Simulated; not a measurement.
# B, PBE: a self-consistent calculation at fixed positions

Program: an electronic-structure code (development build), plane waves with its own PAW datasets. The system is an isolated atom, molecule or cluster in a periodic box.

## Input

Lengths are in Å, energies in eV and positions fractional. Keys for the starting density, mixing and convergence are left out.

```yaml
crystal:
  lattice:
    - [7.610302, 0.0, 0.0]
    - [0.0, 9.749754, 0.0]
    - [0.0, 0.0, 8.935502]
  atoms:
    - { symbol: B, position: [0.707243, 0.245687, 0.0487] }
kpoints:
  mp_grid: { grid: [1, 1, 1], shift: [0.0, 0.0, 0.0] }
magnetization:
  spin_polarized: false
scf:
  occupations: { method: fermi_dirac }
  lower_state_search: "off"
hamiltonian:
  pseudopotentials: { kind: paw }
  xc: pbe
basis:
  ecutwfc: 420
```

## Result

- Free energy: -149.4787 eV per cell, -149.4787 eV per atom (its zero depends on the PAW datasets)
- Energy extrapolated to zero smearing: -149.3436 eV per cell
- Valence electrons: 3
- k-points at the start of the run: 1
- Spin: not polarised

Electrons near each atom are the smooth valence density's integral over a sphere (radii in Å: B 1.15). The spheres may overlap, only waves up to 11 Å⁻¹ are summed, and the values aren't ionic charges.

| Atom | Electrons |
|---|---|
| B 1 | 1.88 |

Long-wave Fourier components of the smooth valence density, as its integral over the cell times exp(-iG·r), in electrons:

| h k l | d, Å | Re | Im |
|---|---|---|---|
| 0 1 0 | 9.750 | 0.07 | -2.71 |
| 0 0 1 | 8.935 | 2.53 | -0.80 |
| 1 0 0 | 7.610 | -0.68 | 2.46 |
| 0 1 1 | 6.587 | -0.66 | -2.32 |
| 0 1 -1 | 6.587 | 0.79 | -2.28 |
| 1 1 0 | 5.999 | 2.21 | 0.67 |
| 1 -1 0 | 5.999 | -2.25 | -0.55 |
| 1 0 1 | 5.794 | 0.08 | 2.27 |
| 1 0 -1 | 5.794 | -1.24 | 1.91 |
| 1 1 1 | 4.981 | 2.07 | -0.02 |
| 1 1 -1 | 4.981 | 1.71 | 1.17 |
| 1 -1 1 | 4.981 | -2.06 | 0.13 |
| 1 -1 -1 | 4.981 | -1.77 | -1.08 |
| 0 2 0 | 4.875 | -2.02 | -0.11 |

This state isn't known to be the ground state.
